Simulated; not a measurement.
# KO6, a composed functional: a self-consistent calculation at fixed positions

Program: an electronic-structure code (development build), plane waves with its own PAW datasets. The system is an isolated atom, molecule or cluster in a periodic box.

## Input

Lengths are in Å, energies in eV and positions fractional. Keys for the starting density, mixing and convergence are left out.

```yaml
crystal:
  lattice:
    - [13.666038, 0.0, 0.0]
    - [0.0, 14.40706, 0.0]
    - [0.0, 0.0, 13.565072]
  atoms:
    - { symbol: K, position: [0.50401492, 0.498672243, 0.504777482] }
    - { symbol: O, position: [0.387929079, 0.54771987, 0.629172486] }
    - { symbol: O, position: [0.631912212, 0.539157664, 0.609711143] }
    - { symbol: O, position: [0.610496017, 0.463379032, 0.370827514] }
    - { symbol: O, position: [0.368087788, 0.465570002, 0.397218977] }
    - { symbol: O, position: [0.504327053, 0.650844654, 0.443540528] }
    - { symbol: O, position: [0.502167312, 0.349155346, 0.561577586] }
kpoints:
  mp_grid: { grid: [1, 1, 1], shift: [0.0, 0.0, 0.0] }
magnetization:
  spin_polarized: false
scf:
  occupations: { method: fermi_dirac, width: 0.018 }
  lower_state_search: "off"
hamiltonian:
  pseudopotentials: { kind: paw }
  xc:
    exchange: { pbe: { weight: 1.0, kappa: 1.144, mu: 0.2357 } }
    correlation: lda
total_charge: -1
basis:
  ecutwfc: 420
```

## Result

- Free energy: -5005.4693 eV per cell, -715.0670 eV per atom (its zero depends on the PAW datasets)
- Energy extrapolated to zero smearing: -5005.4274 eV per cell
- Valence electrons: 46
- k-points at the start of the run: 1
- Spin: not polarised

Electrons near each atom are the smooth valence density's integral over a sphere (radii in Å: K 1.40, O 0.95). The spheres may overlap, only waves up to 11 Å⁻¹ are summed, and the values aren't ionic charges.

| Atom | Electrons |
|---|---|
| K 1 | 8.08 |
| O 2 | 5.14 |
| O 3 | 5.15 |
| O 4 | 5.15 |
| O 5 | 5.14 |
| O 6 | 5.14 |
| O 7 | 5.16 |

Long-wave Fourier components of the smooth valence density, as its integral over the cell times exp(-iG·r), in electrons:

| h k l | d, Å | Re | Im |
|---|---|---|---|
| 0 1 0 | 14.407 | -39.2 | 0.51 |
| 1 0 0 | 13.666 | -38.1 | 0.42 |
| 0 0 1 | 13.565 | -37.7 | 0.65 |
| 1 1 0 | 9.915 | 31.7 | -0.69 |
| 1 -1 0 | 9.915 | 31.9 | -0.01 |
| 0 1 1 | 9.876 | 31.2 | -0.80 |
| 0 1 -1 | 9.876 | 32.2 | 0.09 |
| 1 0 1 | 9.627 | 32.0 | -0.82 |
| 1 0 -1 | 9.627 | 31.7 | 0.25 |
| 1 1 1 | 8.005 | -26.7 | 0.98 |
| 1 1 -1 | 8.005 | -25.3 | -0.06 |
| 1 -1 1 | 8.005 | -26.0 | 0.18 |
| 1 -1 -1 | 8.005 | -27.0 | -0.26 |
| 0 2 0 | 7.204 | 24.3 | -0.87 |

This state isn't known to be the ground state.
